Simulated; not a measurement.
# Se3SSi2Cd, PBE: a self-consistent calculation at fixed positions

Program: an electronic-structure code (development build), plane waves with its own PAW datasets. The cell is a crystal's, with a point defect. It was generated, and needn't be a real material.

## Input

Lengths are in Å, energies in eV and positions fractional. Keys for the starting density, mixing and convergence are left out.

```yaml
crystal:
  lattice:
    - [0.083111, 5.640283, -0.027808]
    - [5.75602, 0.083111, 0.095229]
    - [2.83108, 2.887535, -5.210691]
  atoms:
    - { symbol: Se, position: [0.42654, 0.421001, 0.697994] }
    - { symbol: Se, position: [0.588524, 0.104254, 0.264999] }
    - { symbol: Se, position: [0.863268, 0.875492, 0.717905] }
    - { symbol: S, position: [0.151626, 0.623638, 0.259632] }
    - { symbol: Si, position: [0.712382, 0.243707, 0.545384] }
    - { symbol: Si, position: [0.492915, 0.474352, 0.035203] }
    - { symbol: Cd, position: [0.004042, 0.9755, 0.999901] }
kpoints:
  mp_grid: { grid: [4, 4, 4], shift: [0.0, 0.5, 0.5] }
magnetization:
  spin_polarized: false
scf:
  occupations: { method: fermi_dirac }
  lower_state_search: "off"
hamiltonian:
  pseudopotentials: { kind: paw }
  xc: pbe
basis:
  ecutwfc: 420
```

## Result

- Free energy: -26835.0502 eV per cell, -3833.5786 eV per atom (its zero depends on the PAW datasets)
- Energy extrapolated to zero smearing: -26834.9840 eV per cell
- Valence electrons: 82
- k-points at the start of the run: 32
- Spin: not polarised

Electrons near each atom are the smooth valence density's integral over a sphere (radii in Å: Se 1.40, S 1.32, Si 1.40, Cd 1.40). The spheres may overlap, only waves up to 11 Å⁻¹ are summed, and the values aren't ionic charges.

| Atom | Electrons |
|---|---|
| Se 1 | 15.31 |
| Se 2 | 15.14 |
| Se 3 | 15.11 |
| S 4 | 5.33 |
| Si 5 | 3.74 |
| Si 6 | 3.41 |
| Cd 7 | 18.81 |

Long-wave Fourier components of the smooth valence density, as its integral over the cell times exp(-iG·r), in electrons:

| h k l | d, Å | Re | Im |
|---|---|---|---|
| 0 0 1 | 5.242 | 8.38 | 8.44 |
| 0 1 0 | 5.116 | 19.9 | -2.32 |
| 1 0 1 | 4.988 | 16.6 | 3.16 |
| 0 1 1 | 4.973 | 7.58 | -3.65 |
| 1 0 0 | 4.944 | 1.61 | 9.65 |
| 1 1 1 | 4.087 | 7.12 | 4.69 |
| 1 -1 0 | 3.968 | 24.2 | -3.43 |
| 1 1 0 | 3.249 | 18.7 | 36.7 |
| 1 -1 1 | 3.212 | 10.4 | 33.2 |
| 1 1 2 | 3.198 | 23.0 | -34.1 |
| 1 -1 -1 | 3.118 | 12.1 | -37.2 |
| 0 1 -1 | 3.032 | 20.3 | 11.6 |
| 1 0 2 | 2.985 | 21.0 | -4.73 |
| 1 0 -1 | 2.956 | 15.2 | -7.18 |

This state isn't known to be the ground state.
